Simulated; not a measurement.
# O2Ga2Cl6, PBE: a self-consistent calculation at fixed positions

Program: an electronic-structure code (development build), plane waves with its own PAW datasets. The cell is a known structure type with other elements put in, at an estimated volume. It was generated, and needn't be a real material.

## Input

Lengths are in Å, energies in eV and positions fractional. Keys for the starting density, mixing and convergence are left out.

```yaml
crystal:
  lattice:
    - [0.0, 3.678157, 0.0]
    - [8.03427, -1.839079, 0.0]
    - [3.56062, 0.0, -8.122884]
  atoms:
    - { symbol: O, position: [0.731, 0.462, 0.579] }
    - { symbol: O, position: [0.269, 0.538, 0.421] }
    - { symbol: Ga, position: [0.196, 0.392, 0.6849] }
    - { symbol: Ga, position: [0.804, 0.608, 0.3151] }
    - { symbol: Cl, position: [0.33, 0.66, 0.7505] }
    - { symbol: Cl, position: [0.67, 0.34, 0.2495] }
    - { symbol: Cl, position: [0.6169, 0.2338, 0.9341] }
    - { symbol: Cl, position: [0.3831, 0.7662, 0.0659] }
    - { symbol: Cl, position: [0.0479, 0.0958, 0.6497] }
    - { symbol: Cl, position: [0.9521, 0.9042, 0.3503] }
kpoints:
  mp_grid: { grid: [5, 3, 3], shift: [0.0, 0.5, 0.5] }
magnetization:
  spin_polarized: false
scf:
  occupations: { method: fermi_dirac }
  lower_state_search: "off"
hamiltonian:
  pseudopotentials: { kind: paw }
  xc: pbe
basis:
  ecutwfc: 420
```

## Result

- Free energy: -15175.7247 eV per cell, -1517.5725 eV per atom (its zero depends on the PAW datasets)
- Energy extrapolated to zero smearing: -15175.4209 eV per cell
- Valence electrons: 80
- k-points at the start of the run: 23
- Spin: not polarised

Electrons near each atom are the smooth valence density's integral over a sphere (radii in Å: O 0.95, Ga 1.40, Cl 1.28). The spheres may overlap, only waves up to 11 Å⁻¹ are summed, and the values aren't ionic charges.

| Atom | Electrons |
|---|---|
| O 1 | 5.51 |
| O 2 | 5.51 |
| Ga 3 | 11.94 |
| Ga 4 | 11.94 |
| Cl 5 | 5.99 |
| Cl 6 | 5.99 |
| Cl 7 | 5.98 |
| Cl 8 | 5.98 |
| Cl 9 | 5.97 |
| Cl 10 | 5.97 |

Long-wave Fourier components of the smooth valence density, as its integral over the cell times exp(-iG·r), in electrons:

| h k l | d, Å | Re | Im |
|---|---|---|---|
| 0 0 1 | 8.123 | -15.6 | 0.00 |
| 0 1 0 | 7.358 | -24.7 | 0.00 |
| 0 1 1 | 7.037 | 27.2 | 0.00 |
| 0 1 -1 | 4.610 | -2.05 | 0.00 |
| 0 1 2 | 4.376 | -0.62 | 0.00 |
| 0 0 2 | 4.061 | -14.3 | 0.00 |
| 0 2 1 | 4.011 | -23.9 | 0.00 |
| 0 2 0 | 3.679 | 3.76 | 0.00 |
| 1 -1 0 | 3.568 | 3.04 | 0.00 |
| 1 0 0 | 3.568 | 3.04 | 0.00 |
| 0 2 2 | 3.519 | 10.2 | 0.00 |
| 1 -1 -1 | 3.391 | 7.17 | 0.00 |
| 1 0 1 | 3.391 | 7.17 | 0.00 |
| 1 0 -1 | 3.156 | -28.2 | 0.00 |

This state isn't known to be the ground state.
